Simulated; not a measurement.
# Tb2O4, PBE +U: a self-consistent calculation at fixed positions

Program: an electronic-structure code (development build), plane waves with its own PAW datasets. The cell is a known structure type with other elements put in, at an estimated volume. It was generated, and needn't be a real material.

## Input

Lengths are in Å, energies in eV and positions fractional. Keys for the starting density, mixing and convergence are left out.

```yaml
crystal:
  lattice:
    - [2.59313791, 2.59313791, 0.0]
    - [-2.59313791, 2.59313791, 0.0]
    - [0.0, 0.0, 5.18627583]
  symmetry: { detect: false, time_reversal: true }
  atoms:
    - { symbol: Tb, position: [0.0, 0.0, 0.0], spin: 7.0 }
    - { symbol: Tb, position: [0.5, 0.5, 0.5], spin: -7.0 }
    - { symbol: O, position: [0.5, 0.0, 0.25] }
    - { symbol: O, position: [0.0, 0.5, 0.75] }
    - { symbol: O, position: [0.5, 0.0, 0.75] }
    - { symbol: O, position: [0.0, 0.5, 0.25] }
kpoints:
  mp_grid: { grid: [5, 5, 4], shift: [0.5, 0.5, 0.5] }
magnetization:
  spin_polarized: true
scf:
  occupations: { method: fermi_dirac }
  lower_state_search: "off"
hamiltonian:
  pseudopotentials: { kind: paw }
  xc: pbe
  hubbard:
    projectors: all-electron-ortho-atomic
    sites: [{ l: f, u_eff: 5.1, site: 0 }, { l: f, u_eff: 5.1, site: 1 }]
basis:
  ecutwfc: 420
```

## Result

- Free energy: -22162.2629 eV per cell, -3693.7105 eV per atom (its zero depends on the PAW datasets)
- Energy extrapolated to zero smearing: -22162.2394 eV per cell
- Valence electrons: 62
- k-points at the start of the run: 50
- Spin: collinear
- Total spin moment of the cell: about 0.0 μB

Electrons near each atom are the smooth valence density's integral over a sphere (radii in Å: Tb 1.40, O 0.95). The spheres may overlap, only waves up to 11 Å⁻¹ are summed, and the values aren't ionic charges. The spin moments are the program's own, from other spheres that don't overlap.

| Atom | Electrons | Spin moment, μB |
|---|---|---|
| Tb 1 | 16.95 | 6.38 |
| Tb 2 | 16.95 | -6.38 |
| O 3 | 5.75 | 0.00 |
| O 4 | 5.75 | 0.00 |
| O 5 | 5.75 | 0.00 |
| O 6 | 5.75 | 0.00 |

Long-wave Fourier components of the smooth valence density, as its integral over the cell times exp(-iG·r), in electrons:

| h k l | d, Å | Re | Im |
|---|---|---|---|
| 0 1 1 | 2.994 | 22.8 | 0.00 |
| 0 1 -1 | 2.994 | 22.8 | 0.00 |
| 1 0 1 | 2.994 | 22.8 | 0.00 |
| 1 0 -1 | 2.994 | 22.8 | 0.00 |
| 0 0 2 | 2.593 | 3.70 | 0.00 |
| 1 1 0 | 2.593 | 3.71 | 0.00 |
| 1 -1 0 | 2.593 | 3.71 | 0.00 |
| 1 1 2 | 1.834 | 23.8 | 0.00 |
| 1 1 -2 | 1.834 | 23.8 | 0.00 |
| 1 -1 2 | 1.834 | 23.8 | 0.00 |
| 1 -1 -2 | 1.834 | 23.8 | 0.00 |
| 0 2 0 | 1.834 | 23.8 | 0.00 |
| 2 0 0 | 1.834 | 23.8 | 0.00 |
| 0 1 3 | 1.564 | 9.76 | 0.00 |

This state isn't known to be the ground state. An open f shell has many self-consistent states, and a run often ends in a higher one.
